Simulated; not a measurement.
# CuO2Ca2Br2, PBE +U: a self-consistent calculation at fixed positions

Program: an electronic-structure code (development build), plane waves with its own PAW datasets. The cell is a known structure type with other elements put in, then strained and with its atoms displaced. It was generated, and needn't be a real material.

## Input

Lengths are in Å, energies in eV and positions fractional. Keys for the starting density, mixing and convergence are left out.

```yaml
crystal:
  lattice:
    - [-0.000706, 4.103953, -0.076833]
    - [3.986298, -0.000706, -0.00878]
    - [2.009802, 2.20043, -7.731015]
  atoms:
    - { symbol: Cu, position: [0.028912, 0.986056, 0.995437], spin: 1.0 }
    - { symbol: O, position: [0.486682, 0.003638, 0.007473] }
    - { symbol: O, position: [0.004442, 0.532883, 0.994807] }
    - { symbol: Ca, position: [0.349966, 0.363975, 0.214195] }
    - { symbol: Ca, position: [0.600642, 0.589801, 0.790478] }
    - { symbol: Br, position: [0.215139, 0.161168, 0.646738] }
    - { symbol: Br, position: [0.814518, 0.820677, 0.369919] }
kpoints:
  mp_grid: { grid: [5, 5, 3], shift: [0.0, 0.0, 0.0] }
magnetization:
  spin_polarized: true
scf:
  occupations: { method: methfessel_paxton, width: 0.0719 }
hamiltonian:
  pseudopotentials: { kind: paw }
  xc: pbe
  hubbard:
    projectors: all-electron-ortho-atomic
    sites: [{ species: Cu, l: d, u: 5.59, j: 0.47 }]
basis:
  ecutwfc: 420
```

## Result

- Free energy: -16966.5660 eV per cell, -2423.7951 eV per atom (its zero depends on the PAW datasets)
- Energy extrapolated to zero smearing: -16966.5659 eV per cell
- Valence electrons: 65
- k-points at the start of the run: 38
- Spin: collinear
- Total spin moment of the cell: about 0.7 μB

Electrons near each atom are the smooth valence density's integral over a sphere (radii in Å: Cu 1.40, O 0.95, Ca 1.40, Br 1.40). The spheres may overlap, only waves up to 11 Å⁻¹ are summed, and the values aren't ionic charges. The spin moments are the program's own, from other spheres that don't overlap.

| Atom | Electrons | Spin moment, μB |
|---|---|---|
| Cu 1 | 19.06 | 0.41 |
| O 2 | 5.61 | 0.10 |
| O 3 | 5.64 | 0.10 |
| Ca 4 | 8.40 | 0.00 |
| Ca 5 | 8.41 | 0.00 |
| Br 6 | 6.17 | 0.01 |
| Br 7 | 6.15 | 0.01 |

Eigenvalues of the Hubbard occupation matrices (spin up; spin down):

- Cu 1 3d: 0.95 0.98 1.00 1.00 1.00; 0.57 0.98 0.99 1.00 1.00

Long-wave Fourier components of the smooth valence density, as its integral over the cell times exp(-iG·r), in electrons:

| h k l | d, Å | Re | Im |
|---|---|---|---|
| 0 0 1 | 7.684 | 26.0 | 0.79 |
| 1 0 1 | 4.001 | 8.79 | -4.95 |
| 1 0 0 | 3.926 | 8.89 | -5.21 |
| 0 1 1 | 3.863 | 8.03 | 0.94 |
| 0 1 0 | 3.854 | 9.86 | 1.08 |
| 0 0 2 | 3.842 | 12.9 | 1.26 |
| 1 0 2 | 3.263 | 11.9 | 0.15 |
| 0 1 2 | 3.153 | 12.9 | 3.03 |
| 1 0 -1 | 3.144 | 14.6 | -2.69 |
| 0 1 -1 | 3.139 | 13.9 | 2.26 |
| 1 -1 0 | 2.859 | 20.8 | -5.69 |
| 1 1 1 | 2.858 | 20.8 | 2.43 |
| 1 1 2 | 2.705 | 6.60 | 1.84 |
| 1 -1 1 | 2.700 | 6.09 | -3.99 |

This state isn't known to be the ground state.
